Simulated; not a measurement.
# Sr2Cu3Be2O4, BLYP: a self-consistent calculation at fixed positions

Program: an electronic-structure code (development build), plane waves with its own PAW datasets. The cell is a known structure type with other elements put in, then strained and with its atoms displaced. It was generated, and needn't be a real material.

## Input

Lengths are in Å, energies in eV and positions fractional. Keys for the starting density, mixing and convergence are left out.

```yaml
crystal:
  lattice:
    - [0.061959, 5.09757, 0.079559]
    - [5.124764, 0.061959, 0.048079]
    - [2.537945, 2.488065, -5.837774]
  atoms:
    - { symbol: Sr, position: [0.299108, 0.336281, 0.323608] }
    - { symbol: Sr, position: [0.611903, 0.677949, 0.684127] }
    - { symbol: Cu, position: [0.458755, 0.03159, 0.984349] }
    - { symbol: Cu, position: [0.004281, 0.554463, 0.959484] }
    - { symbol: Cu, position: [0.928509, 0.967676, 0.049577] }
    - { symbol: Be, position: [0.753404, 0.31156, 0.471643] }
    - { symbol: Be, position: [0.228573, 0.720825, 0.519786] }
    - { symbol: O, position: [0.253805, 0.254029, 0.978322] }
    - { symbol: O, position: [0.27654, 0.826047, 0.959048] }
    - { symbol: O, position: [0.780443, 0.78402, 0.949746] }
    - { symbol: O, position: [0.796508, 0.264021, 0.966267] }
kpoints:
  mp_grid: { grid: [4, 4, 3], shift: [0.0, 0.0, 0.5] }
magnetization:
  spin_polarized: false
scf:
  occupations: { method: fermi_dirac }
  lower_state_search: "off"
hamiltonian:
  pseudopotentials: { kind: paw }
  xc: blyp
basis:
  ecutwfc: 420
```

## Result

- Free energy: -29464.7790 eV per cell, -2678.6163 eV per atom (its zero depends on the PAW datasets)
- Energy extrapolated to zero smearing: -29464.6562 eV per cell
- Valence electrons: 105
- k-points at the start of the run: 26
- Spin: not polarised

Electrons near each atom are the smooth valence density's integral over a sphere (radii in Å: Sr 1.40, Cu 1.40, Be 1.31, O 0.95). The spheres may overlap, only waves up to 11 Å⁻¹ are summed, and the values aren't ionic charges.

| Atom | Electrons |
|---|---|
| Sr 1 | 8.15 |
| Sr 2 | 8.29 |
| Cu 3 | 21.69 |
| Cu 4 | 20.29 |
| Cu 5 | 20.74 |
| Be 6 | 1.54 |
| Be 7 | 1.58 |
| O 8 | 6.02 |
| O 9 | 6.07 |
| O 10 | 5.99 |
| O 11 | 5.86 |

Long-wave Fourier components of the smooth valence density, as its integral over the cell times exp(-iG·r), in electrons:

| h k l | d, Å | Re | Im |
|---|---|---|---|
| 0 0 1 | 5.899 | 63.2 | 5.98 |
| 0 1 0 | 4.731 | 12.7 | 5.44 |
| 1 0 0 | 4.731 | 9.97 | 0.21 |
| 0 1 1 | 4.668 | 10.6 | -1.65 |
| 1 0 1 | 4.626 | 11.3 | -1.61 |
| 1 1 1 | 3.656 | -7.07 | 4.29 |
| 1 -1 0 | 3.570 | -4.25 | -4.91 |
| 1 0 -1 | 3.160 | 21.2 | 5.88 |
| 1 1 0 | 3.158 | -20.9 | 9.82 |
| 0 1 -1 | 3.147 | 28.4 | 9.39 |
| 0 1 2 | 3.092 | 23.4 | -9.35 |
| 1 0 2 | 3.068 | 23.3 | -0.08 |
| 1 -1 -1 | 3.066 | -17.6 | 0.41 |
| 1 1 2 | 3.060 | -16.1 | -8.34 |

This state isn't known to be the ground state.
